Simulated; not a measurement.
# Li4Sn2Zn2, a composed functional: a self-consistent calculation at fixed positions

Program: an electronic-structure code (development build), plane waves with its own PAW datasets. The cell is strained, with displaced atoms. It was generated, and needn't be a real material.

## Input

Lengths are in Å, energies in eV and positions fractional. Keys for the starting density, mixing and convergence are left out.

```yaml
crystal:
  lattice:
    - [-3.288759, 6.241419, 3.345274]
    - [3.272785, 0.035752, 3.257797]
    - [3.386528, 3.208589, -0.07799]
  atoms:
    - { symbol: Li, position: [0.107987, 0.391705, 0.255375] }
    - { symbol: Li, position: [0.611497, 0.809244, 0.290326] }
    - { symbol: Li, position: [0.381352, 0.103444, 0.82326] }
    - { symbol: Li, position: [0.824208, 0.613676, 0.75184] }
    - { symbol: Sn, position: [0.978093, 0.985733, 0.032476] }
    - { symbol: Sn, position: [0.488008, 0.518372, 0.095835] }
    - { symbol: Zn, position: [0.224915, 0.652323, 0.525953] }
    - { symbol: Zn, position: [0.710564, 0.249036, 0.534517] }
kpoints:
  mp_grid: { grid: [1, 3, 3], shift: [0, 0, 0] }
magnetization:
  spin_polarized: false
scf:
  occupations: { method: gaussian, width: 0.2011 }
hamiltonian:
  pseudopotentials: { kind: paw }
  xc:
    exchange: hjs_pbesol
    correlation: pbesol
    exx: { coeff: 0.157, omega: 0.235 }
basis:
  ecutwfc: 420
```

## Result

The hybrid ran on the mesh above. Its free energy and density were then corrected to a 3×5×5 mesh, by adding the change that a PBEsol run showed between the two meshes.

- Free energy: -19319.9327 eV per cell, -2414.9916 eV per atom (its zero depends on the PAW datasets)
- Valence electrons: 64
- k-points at the start of the run: 5
- Spin: not polarised

Electrons near each atom are the smooth valence density's integral over a sphere (radii in Å: Li 1.40, Sn 1.40, Zn 1.40). The spheres may overlap, only waves up to 11 Å⁻¹ are summed, and the values aren't ionic charges.

| Atom | Electrons |
|---|---|
| Li 1 | 2.82 |
| Li 2 | 3.06 |
| Li 3 | 2.89 |
| Li 4 | 2.83 |
| Sn 5 | 12.24 |
| Sn 6 | 12.37 |
| Zn 7 | 11.05 |
| Zn 8 | 11.10 |

Long-wave Fourier components of the smooth valence density, as its integral over the cell times exp(-iG·r), in electrons:

| h k l | d, Å | Re | Im |
|---|---|---|---|
| 1 0 0 | 7.519 | -1.81 | 1.22 |
| 0 1 1 | 3.988 | 9.61 | 6.04 |
| 0 1 0 | 3.943 | -6.27 | 1.06 |
| 1 0 1 | 3.894 | 0.69 | 2.87 |
| 0 0 1 | 3.871 | -0.48 | -4.18 |
| 2 0 0 | 3.760 | 1.43 | -3.66 |
| 1 1 1 | 3.754 | -0.12 | -11.1 |
| 1 -1 0 | 3.699 | 1.94 | 4.10 |
| 1 -1 -1 | 3.331 | 23.6 | 8.54 |
| 1 1 0 | 3.317 | 24.9 | 8.19 |
| 2 0 1 | 3.154 | 26.1 | 0.28 |
| 1 0 -1 | 3.117 | 2.73 | -2.37 |
| 2 1 1 | 2.956 | -0.72 | 4.90 |
| 2 -1 0 | 2.920 | 6.53 | 1.83 |

This state isn't known to be the ground state.
